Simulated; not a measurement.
# Cu2O4Cr2, PBE +U: a self-consistent calculation at fixed positions

Program: an electronic-structure code (development build), plane waves with its own PAW datasets. The cell matches entry 8104065 of the Crystallography Open Database, at 1.026 times its volume per atom.

## Input

Lengths are in Å, energies in eV and positions fractional. Keys for the starting density, mixing and convergence are left out.

```yaml
crystal:
  lattice:
    - [2.99970696, 0.0, 0.0]
    - [-1.49985348, 2.59782288, 0.0]
    - [0.0, 0.0, 11.49854045]
  atoms:
    - { symbol: Cu, position: [0.3333, 0.6667, 0.25], spin: 1.0 }
    - { symbol: Cu, position: [0.6666, 0.3333, 0.75], spin: -1.0 }
    - { symbol: O, position: [0.3333, 0.6667, 0.0881], spin: 0.0 }
    - { symbol: O, position: [0.6666, 0.3333, 0.5881], spin: 0.0 }
    - { symbol: O, position: [0.3333, 0.6667, 0.4119], spin: 0.0 }
    - { symbol: O, position: [0.6667, 0.3334, 0.9119], spin: 0.0 }
    - { symbol: Cr, position: [0.0, 0.0, 0.0], spin: 3.0 }
    - { symbol: Cr, position: [0.0, 0.0, 0.5], spin: -3.0 }
kpoints:
  mp_grid: { grid: [7, 7, 2], shift: [0.0, 0.0, 0.5] }
magnetization:
  spin_polarized: true
scf:
  occupations: { method: fermi_dirac }
hamiltonian:
  pseudopotentials: { kind: paw }
  xc: pbe
  hubbard:
    projectors: all-electron-ortho-atomic
    sites:
      - { species: Cr, l: d, u_eff: 2.05 }
      - { species: Cu, l: d, u_eff: 3.98 }
basis:
  ecutwfc: 420
```

## Result

- Free energy: -22273.6498 eV per cell, -2784.2062 eV per atom (its zero depends on the PAW datasets)
- Energy extrapolated to zero smearing: -22273.6498 eV per cell
- Valence electrons: 90
- k-points at the start of the run: 49
- Spin: collinear
- Total spin moment of the cell: about 0.0 μB

Electrons near each atom are the smooth valence density's integral over a sphere (radii in Å: Cu 1.40, O 0.95, Cr 1.40). The spheres may overlap, only waves up to 11 Å⁻¹ are summed, and the values aren't ionic charges. The spin moments are the program's own, from other spheres that don't overlap.

| Atom | Electrons | Spin moment, μB |
|---|---|---|
| Cu 1 | 18.88 | 0.00 |
| Cu 2 | 18.88 | 0.00 |
| O 3 | 5.75 | -0.03 |
| O 4 | 5.75 | 0.03 |
| O 5 | 5.75 | 0.03 |
| O 6 | 5.75 | -0.03 |
| Cr 7 | 13.94 | 2.47 |
| Cr 8 | 13.94 | -2.47 |

Long-wave Fourier components of the smooth valence density, as its integral over the cell times exp(-iG·r), in electrons:

| h k l | d, Å | Re | Im |
|---|---|---|---|
| 0 0 2 | 5.749 | -0.57 | 0.00 |
| 0 0 4 | 2.875 | 36.3 | 0.00 |
| 0 1 0 | 2.598 | -4.78 | 0.00 |
| 1 0 0 | 2.598 | -4.79 | -0.01 |
| 1 -1 0 | 2.598 | -4.79 | -0.01 |
| 0 1 1 | 2.534 | 30.3 | 0.00 |
| 0 1 -1 | 2.534 | -30.3 | 0.00 |
| 1 0 1 | 2.534 | -30.3 | -0.01 |
| 1 0 -1 | 2.534 | 30.3 | 0.01 |
| 1 -1 1 | 2.534 | 30.3 | 0.01 |
| 1 -1 -1 | 2.534 | -30.3 | -0.01 |
| 0 1 2 | 2.367 | 25.1 | 0.00 |
| 0 1 -2 | 2.367 | 25.1 | 0.00 |
| 1 0 2 | 2.367 | 25.1 | 0.01 |

This state isn't known to be the ground state.
